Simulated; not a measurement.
# FS2Sn, a composed functional: a self-consistent calculation at fixed positions

Program: an electronic-structure code (development build), plane waves with its own PAW datasets. The cell is a known structure type with other elements put in, at an estimated volume. It was generated, and needn't be a real material.

## Input

Lengths are in Å, energies in eV and positions fractional. Keys for the starting density, mixing and convergence are left out.

```yaml
crystal:
  lattice:
    - [3.301914, 0.0, 0.0]
    - [-1.650957, 2.859547, 0.0]
    - [-1.650957, 0.953182, 7.680476]
  atoms:
    - { symbol: F, position: [0.5, 0.5, 0.5] }
    - { symbol: S, position: [0.264, 0.736, 0.792] }
    - { symbol: S, position: [0.736, 0.264, 0.208] }
    - { symbol: Sn, position: [0.0, 0.0, 0.0] }
kpoints:
  mp_grid: { grid: [4, 4, 2], shift: [0, 0, 0] }
magnetization:
  spin_polarized: false
scf:
  occupations: { method: fermi_dirac }
hamiltonian:
  pseudopotentials: { kind: paw }
  xc:
    exchange: pbe
    correlation: pbe
    exx: { coeff: 0.148, omega: 0.228 }
basis:
  ecutwfc: 420
```

## Result

The hybrid ran on the mesh above. Its free energy and density were then corrected to a 6×6×3 mesh, by adding the change that a PBE run showed between the two meshes.

- Free energy: -8636.3787 eV per cell, -2159.0947 eV per atom (its zero depends on the PAW datasets)
- Valence electrons: 33
- k-points at the start of the run: 14
- Spin: not polarised

Electrons near each atom are the smooth valence density's integral over a sphere (radii in Å: F 0.96, S 1.32, Sn 1.40). The spheres may overlap, only waves up to 11 Å⁻¹ are summed, and the values aren't ionic charges.

| Atom | Electrons |
|---|---|
| F 1 | 6.50 |
| S 2 | 5.28 |
| S 3 | 5.28 |
| Sn 4 | 12.55 |

Long-wave Fourier components of the smooth valence density, as its integral over the cell times exp(-iG·r), in electrons:

| h k l | d, Å | Re | Im |
|---|---|---|---|
| 0 0 1 | 7.681 | 8.36 | 0.00 |
| 0 0 2 | 3.840 | 9.84 | 0.00 |
| 0 1 0 | 2.838 | 2.00 | 0.00 |
| 1 0 0 | 2.838 | 2.00 | 0.00 |
| 1 -1 -1 | 2.838 | 2.01 | 0.00 |
| 1 0 -1 | 2.775 | 8.40 | 0.00 |
| 1 -1 0 | 2.775 | 8.40 | 0.00 |
| 0 1 1 | 2.775 | 8.40 | 0.00 |
| 0 1 -1 | 2.561 | 15.4 | 0.00 |
| 1 0 1 | 2.561 | 15.4 | 0.00 |
| 1 -1 -2 | 2.561 | 15.4 | 0.00 |
| 0 0 3 | 2.560 | -0.89 | 0.00 |
| 0 1 2 | 2.430 | 0.34 | 0.00 |
| 1 0 -2 | 2.430 | 0.34 | 0.00 |

This state isn't known to be the ground state.
